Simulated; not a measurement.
# Al16N15, r2SCAN: a self-consistent calculation at fixed positions

Program: an electronic-structure code (development build), plane waves with its own PAW datasets. The cell is a crystal's, with a point defect. It was generated, and needn't be a real material.

## Input

Lengths are in Å, energies in eV and positions fractional. Keys for the starting density, mixing and convergence are left out.

```yaml
crystal:
  lattice:
    - [-4.43194301, 4.43194301, 4.43194301]
    - [4.43194301, -4.43194301, 4.43194301]
    - [4.43194301, 4.43194301, -4.43194301]
  atoms:
    - { symbol: Al, position: [0.0, 0.0, 0.0] }
    - { symbol: Al, position: [0.0, 0.25, 0.75] }
    - { symbol: Al, position: [0.0, 0.5, 0.5] }
    - { symbol: Al, position: [0.0, 0.75, 0.25] }
    - { symbol: Al, position: [0.25, 0.0, 0.75] }
    - { symbol: Al, position: [0.25, 0.25, 0.5] }
    - { symbol: Al, position: [0.25, 0.5, 0.25] }
    - { symbol: Al, position: [0.25, 0.75, 0.0] }
    - { symbol: Al, position: [0.5, 0.0, 0.5] }
    - { symbol: Al, position: [0.5, 0.25, 0.25] }
    - { symbol: Al, position: [0.5, 0.5, 0.0] }
    - { symbol: Al, position: [0.5, 0.75, 0.75] }
    - { symbol: Al, position: [0.75, 0.0, 0.25] }
    - { symbol: Al, position: [0.75, 0.25, 0.0] }
    - { symbol: Al, position: [0.75, 0.5, 0.75] }
    - { symbol: Al, position: [0.75, 0.75, 0.5] }
    - { symbol: "N", position: [0.25, 0.25, 0.25] }
    - { symbol: "N", position: [0.25, 0.5, 0.0] }
    - { symbol: "N", position: [0.25, 0.75, 0.75] }
    - { symbol: "N", position: [0.25, 0.0, 0.5] }
    - { symbol: "N", position: [0.5, 0.25, 0.0] }
    - { symbol: "N", position: [0.5, 0.5, 0.75] }
    - { symbol: "N", position: [0.5, 0.75, 0.5] }
    - { symbol: "N", position: [0.5, 0.0, 0.25] }
    - { symbol: "N", position: [0.75, 0.25, 0.75] }
    - { symbol: "N", position: [0.75, 0.5, 0.5] }
    - { symbol: "N", position: [0.75, 0.75, 0.25] }
    - { symbol: "N", position: [0.75, 0.0, 0.0] }
    - { symbol: "N", position: [0.0, 0.25, 0.5] }
    - { symbol: "N", position: [0.0, 0.5, 0.25] }
    - { symbol: "N", position: [0.0, 0.75, 0.0] }
kpoints:
  mp_grid: { grid: [3, 3, 3], shift: [0.5, 0.5, 0.5] }
magnetization:
  spin_polarized: true
  initial_magnetization: 1.0
scf:
  occupations: { method: gaussian, width: 0.0163 }
hamiltonian:
  pseudopotentials: { kind: paw }
  xc: r2scan
basis:
  ecutwfc: 500
```

## Result

- Free energy: -14463.2002 eV per cell, -466.5548 eV per atom (its zero depends on the PAW datasets)
- Energy extrapolated to zero smearing: -14463.1994 eV per cell
- Valence electrons: 123
- k-points at the start of the run: 14 (the crystal's symmetry wasn't imposed)
- Spin: collinear
- Total spin moment of the cell: about 1.0 μB

Electrons near each atom are the smooth valence density's integral over a sphere (radii in Å: Al 1.40, N 1.02). The spheres may overlap, only waves up to 11 Å⁻¹ are summed, and the values aren't ionic charges. The spin moments are the program's own, from other spheres that don't overlap.

| Atom | Electrons | Spin moment, μB |
|---|---|---|
| Al 1 | 2.85 | 0.01 |
| Al 2 | 2.90 | 0.04 |
| Al 3 | 3.23 | 0.00 |
| Al 4 | 3.24 | 0.00 |
| Al 5 | 2.85 | 0.01 |
| Al 6 | 3.23 | 0.00 |
| Al 7 | 3.23 | 0.00 |
| Al 8 | 3.23 | 0.00 |
| Al 9 | 3.23 | 0.00 |
| Al 10 | 3.24 | 0.00 |
| Al 11 | 3.23 | 0.00 |
| Al 12 | 3.24 | 0.00 |
| Al 13 | 3.23 | 0.00 |
| Al 14 | 3.23 | 0.00 |
| Al 15 | 3.23 | 0.00 |
| Al 16 | 2.85 | 0.01 |
| N 17 | 5.15 | 0.00 |
| N 18 | 5.15 | 0.02 |
| N 19 | 5.15 | 0.02 |
| N 20 | 5.15 | 0.00 |
| N 21 | 5.15 | 0.00 |
| N 22 | 5.16 | 0.01 |
| N 23 | 5.15 | 0.00 |
| N 24 | 5.16 | 0.01 |
| N 25 | 5.15 | 0.02 |
| N 26 | 5.15 | 0.02 |
| N 27 | 5.15 | 0.00 |
| N 28 | 5.15 | 0.00 |
| N 29 | 5.15 | 0.02 |
| N 30 | 5.16 | 0.01 |
| N 31 | 5.15 | 0.02 |

Long-wave Fourier components of the smooth valence density, as its integral over the cell times exp(-iG·r), in electrons:

| h k l | d, Å | Re | Im |
|---|---|---|---|
| 0 0 1 | 6.268 | 0.00 | -4.60 |
| 0 1 0 | 6.268 | -4.66 | 0.00 |
| 0 1 -1 | 6.268 | 0.00 | 4.66 |
| 1 0 0 | 6.268 | -4.60 | 0.00 |
| 1 0 -1 | 6.268 | 0.00 | 4.60 |
| 1 -1 0 | 6.268 | -4.66 | 0.00 |
| 1 1 -1 | 4.432 | 0.00 | 4.21 |
| 1 -1 1 | 4.432 | 0.00 | -4.21 |
| 1 -1 -1 | 4.432 | 0.00 | 4.21 |
| 0 1 1 | 3.619 | -0.02 | -3.92 |
| 0 1 -2 | 3.619 | 3.92 | -0.02 |
| 1 0 1 | 3.619 | -0.02 | -3.94 |
| 1 0 -2 | 3.619 | 3.94 | -0.02 |
| 1 -2 0 | 3.619 | -4.04 | 0.02 |

This state isn't known to be the ground state.
